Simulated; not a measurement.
# PtGdSe2Na2Cu2, r2SCAN: a self-consistent calculation at fixed positions

Program: an electronic-structure code (development build), plane waves with its own PAW datasets. The cell is a stack of two films. It was generated, and needn't be a real material.

## Input

Lengths are in Å, energies in eV and positions fractional. Keys for the starting density, mixing and convergence are left out.

```yaml
crystal:
  lattice:
    - [3.764948, 0.002421, 0.003115]
    - [0.002884, 4.480757, 0.003754]
    - [0.008372, 0.008472, 10.116717]
  atoms:
    - { symbol: Pt, position: [0.031089, 0.936666, 0.137877] }
    - { symbol: Gd, position: [0.52, 0.36201, 0.118887] }
    - { symbol: Se, position: [0.546143, 0.0897, 0.366564] }
    - { symbol: Se, position: [0.004978, 0.634021, 0.729629] }
    - { symbol: Na, position: [0.541702, 0.043858, 0.657236] }
    - { symbol: Na, position: [0.047836, 0.557619, 0.475506] }
    - { symbol: Cu, position: [0.958421, 0.135376, 0.871193] }
    - { symbol: Cu, position: [0.581951, 0.58787, 0.887323] }
kpoints:
  mp_grid: { grid: [5, 4, 2], shift: [0.5, 0.5, 0.0] }
magnetization:
  spin_polarized: true
scf:
  occupations: { method: cold, width: 0.1243 }
hamiltonian:
  pseudopotentials: { kind: paw }
  xc: r2scan
basis:
  ecutwfc: 500
```

## Result

- Free energy: -49082.4340 eV per cell, -6135.3043 eV per atom (its zero depends on the PAW datasets)
- Energy extrapolated to zero smearing: -49082.4349 eV per cell
- Valence electrons: 124
- k-points at the start of the run: 20
- Spin: collinear
- Total spin moment of the cell: about 7.2 μB

Electrons near each atom are the smooth valence density's integral over a sphere (radii in Å: Pt 1.40, Gd 1.40, Se 1.40, Na 1.40, Cu 1.40). The spheres may overlap, only waves up to 11 Å⁻¹ are summed, and the values aren't ionic charges. The spin moments are the program's own, from other spheres that don't overlap.

| Atom | Electrons | Spin moment, μB |
|---|---|---|
| Pt 1 | 16.98 | -0.03 |
| Gd 2 | 15.83 | 6.96 |
| Se 3 | 15.03 | -0.03 |
| Se 4 | 15.25 | 0.01 |
| Na 5 | 8.38 | 0.00 |
| Na 6 | 8.32 | 0.00 |
| Cu 7 | 18.33 | 0.00 |
| Cu 8 | 18.57 | 0.01 |

Long-wave Fourier components of the smooth valence density, as its integral over the cell times exp(-iG·r), in electrons:

| h k l | d, Å | Re | Im |
|---|---|---|---|
| 0 0 1 | 10.117 | 24.8 | 10.5 |
| 0 0 2 | 5.058 | -9.80 | 10.5 |
| 0 1 0 | 4.481 | 3.95 | -5.22 |
| 0 1 1 | 4.099 | -16.3 | -18.7 |
| 0 1 -1 | 4.094 | 7.66 | 11.0 |
| 1 0 0 | 3.765 | 2.50 | 13.9 |
| 1 0 1 | 3.530 | -4.98 | 21.4 |
| 1 0 -1 | 3.527 | 10.4 | -7.49 |
| 0 0 3 | 3.372 | -22.2 | -11.9 |
| 0 1 2 | 3.357 | -1.53 | -6.99 |
| 0 1 -2 | 3.351 | -12.7 | -1.57 |
| 1 0 2 | 3.023 | -18.7 | -5.38 |
| 1 0 -2 | 3.018 | 6.80 | 3.04 |
| 1 1 0 | 2.884 | 11.9 | 12.0 |

This state isn't known to be the ground state.
